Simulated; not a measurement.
# Ag4Ho4, r2SCAN +U: a self-consistent calculation at fixed positions

Program: an electronic-structure code (development build), plane waves with its own PAW datasets. The cell is strained, with displaced atoms. It was generated, and needn't be a real material.

## Input

Lengths are in Å, energies in eV and positions fractional. Keys for the starting density, mixing and convergence are left out.

```yaml
crystal:
  lattice:
    - [3.56088, 0.008069, -3.556914]
    - [0.011797, 7.119558, -0.004341]
    - [3.557981, 0.003728, 3.554015]
  atoms:
    - { symbol: Ag, position: [0.001617, 0.010955, 0.040275] }
    - { symbol: Ag, position: [0.988601, 0.471834, 0.008314] }
    - { symbol: Ag, position: [0.501773, 0.986219, 0.508678] }
    - { symbol: Ag, position: [0.51125, 0.492379, 0.44923] }
    - { symbol: Ho, position: [0.982192, 0.242725, 0.46201], spin: 4.0 }
    - { symbol: Ho, position: [0.059975, 0.752305, 0.496871], spin: 4.0 }
    - { symbol: Ho, position: [0.467275, 0.224632, 0.970272], spin: 4.0 }
    - { symbol: Ho, position: [0.503991, 0.719465, 0.055042], spin: 4.0 }
kpoints:
  mp_grid: { grid: [4, 3, 4], shift: [0.0, 0.5, 0.0] }
magnetization:
  spin_polarized: true
scf:
  occupations: { method: fermi_dirac }
hamiltonian:
  pseudopotentials: { kind: paw }
  xc: r2scan
  hubbard:
    projectors: all-electron-ortho-atomic
    sites: [{ species: Ho, l: f, u: 6.71, j: 0.47 }]
basis:
  ecutwfc: 500
```

## Result

- Free energy: -75746.8240 eV per cell, -9468.3530 eV per atom (its zero depends on the PAW datasets)
- Energy extrapolated to zero smearing: -75746.7391 eV per cell
- Valence electrons: 160
- k-points at the start of the run: 26
- Spin: collinear
- Total spin moment of the cell: about 17.1 μB

Electrons near each atom are the smooth valence density's integral over a sphere (radii in Å: Ag 1.40, Ho 1.40). The spheres may overlap, only waves up to 11 Å⁻¹ are summed, and the values aren't ionic charges. The spin moments are the program's own, from other spheres that don't overlap.

| Atom | Electrons | Spin moment, μB |
|---|---|---|
| Ag 1 | 18.26 | 0.01 |
| Ag 2 | 18.22 | 0.01 |
| Ag 3 | 18.25 | 0.01 |
| Ag 4 | 18.28 | 0.00 |
| Ho 5 | 18.81 | 4.08 |
| Ho 6 | 18.76 | 4.10 |
| Ho 7 | 18.77 | 4.09 |
| Ho 8 | 18.82 | 4.07 |

Long-wave Fourier components of the smooth valence density, as the integral over the cell of the density times exp(-iG·r), in electrons:

| h k l | d, Å | Re | Im |
|---|---|---|---|
| 0 1 0 | 7.120 | 0.72 | -3.71 |
| 1 0 0 | 5.033 | -0.95 | -5.24 |
| 0 0 1 | 5.029 | -0.52 | -16.3 |
| 1 1 0 | 4.116 | 6.01 | -8.30 |
| 0 1 1 | 4.110 | 1.80 | -1.62 |
| 0 1 -1 | 4.105 | -6.38 | -9.41 |
| 1 -1 0 | 4.104 | -2.54 | 2.83 |
| 0 2 0 | 3.560 | -2.29 | -4.42 |
| 1 0 1 | 3.559 | 0.15 | -1.08 |
| 1 0 -1 | 3.555 | -2.44 | 3.05 |
| 1 1 1 | 3.188 | -20.0 | -12.4 |
| 1 1 -1 | 3.182 | 0.97 | 7.24 |
| 1 -1 1 | 3.179 | 19.4 | -7.07 |
| 1 -1 -1 | 3.179 | -0.32 | 8.98 |

This state isn't known to be the ground state. An open f shell has many self-consistent states, and a run often ends in a higher one.
